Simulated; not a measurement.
# CoSe4GeCu2, PBE: a self-consistent calculation at fixed positions

Program: an electronic-structure code (development build), plane waves with its own PAW datasets. The cell is a known structure type with other elements put in, at an estimated volume. It was generated, and needn't be a real material.

## Input

Lengths are in Å, energies in eV and positions fractional. Keys for the starting density, mixing and convergence are left out.

```yaml
crystal:
  lattice:
    - [0.0, 5.528203, 0.0]
    - [5.528203, 0.0, 0.0]
    - [2.764102, 2.764102, -5.518157]
  atoms:
    - { symbol: Co, position: [0.0, 0.0, 0.0] }
    - { symbol: Se, position: [0.3702, 0.3702, 0.7384] }
    - { symbol: Se, position: [0.6298, 0.1086, 0.2616] }
    - { symbol: Se, position: [0.8914, 0.8914, 0.7384] }
    - { symbol: Se, position: [0.1086, 0.6298, 0.2616] }
    - { symbol: Ge, position: [0.5, 0.5, 0.0] }
    - { symbol: Cu, position: [0.75, 0.25, 0.5] }
    - { symbol: Cu, position: [0.25, 0.75, 0.5] }
kpoints:
  mp_grid: { grid: [4, 4, 3], shift: [0.5, 0.5, 0.0] }
magnetization:
  spin_polarized: false
scf:
  occupations: { method: cold, width: 0.0158 }
  lower_state_search: "off"
hamiltonian:
  pseudopotentials: { kind: paw }
  xc: pbe
basis:
  ecutwfc: 420
```

## Result

- Free energy: -44548.9225 eV per cell, -5568.6153 eV per atom (its zero depends on the PAW datasets)
- Energy extrapolated to zero smearing: -44548.9227 eV per cell
- Valence electrons: 133
- k-points at the start of the run: 16
- Spin: not polarised

Electrons near each atom are the smooth valence density's integral over a sphere (radii in Å: Co 1.39, Se 1.40, Ge 1.40, Cu 1.40). The spheres may overlap, only waves up to 11 Å⁻¹ are summed, and the values aren't ionic charges.

| Atom | Electrons |
|---|---|
| Co 1 | 16.65 |
| Se 2 | 15.14 |
| Se 3 | 15.14 |
| Se 4 | 15.14 |
| Se 5 | 15.14 |
| Ge 6 | 12.86 |
| Cu 7 | 18.75 |
| Cu 8 | 18.75 |

Long-wave Fourier components of the smooth valence density, as its integral over the cell times exp(-iG·r), in electrons:

| h k l | d, Å | Re | Im |
|---|---|---|---|
| 0 0 1 | 5.518 | -11.3 | 0.00 |
| 0 1 0 | 4.943 | 5.70 | 0.00 |
| 0 1 1 | 4.943 | 5.70 | 0.00 |
| 1 0 0 | 4.943 | 5.70 | 0.00 |
| 1 0 1 | 4.943 | 5.70 | 0.00 |
| 1 1 1 | 3.909 | -7.02 | 0.00 |
| 1 -1 0 | 3.909 | -7.02 | 0.00 |
| 1 1 0 | 3.190 | 52.7 | 44.8 |
| 1 1 2 | 3.190 | 52.7 | -44.8 |
| 1 -1 1 | 3.190 | 52.8 | 44.8 |
| 1 -1 -1 | 3.190 | 52.8 | -44.8 |
| 0 1 2 | 3.063 | 0.78 | 0.00 |
| 0 1 -1 | 3.063 | 0.78 | 0.00 |
| 1 0 2 | 3.063 | 0.78 | 0.00 |

This state isn't known to be the ground state.
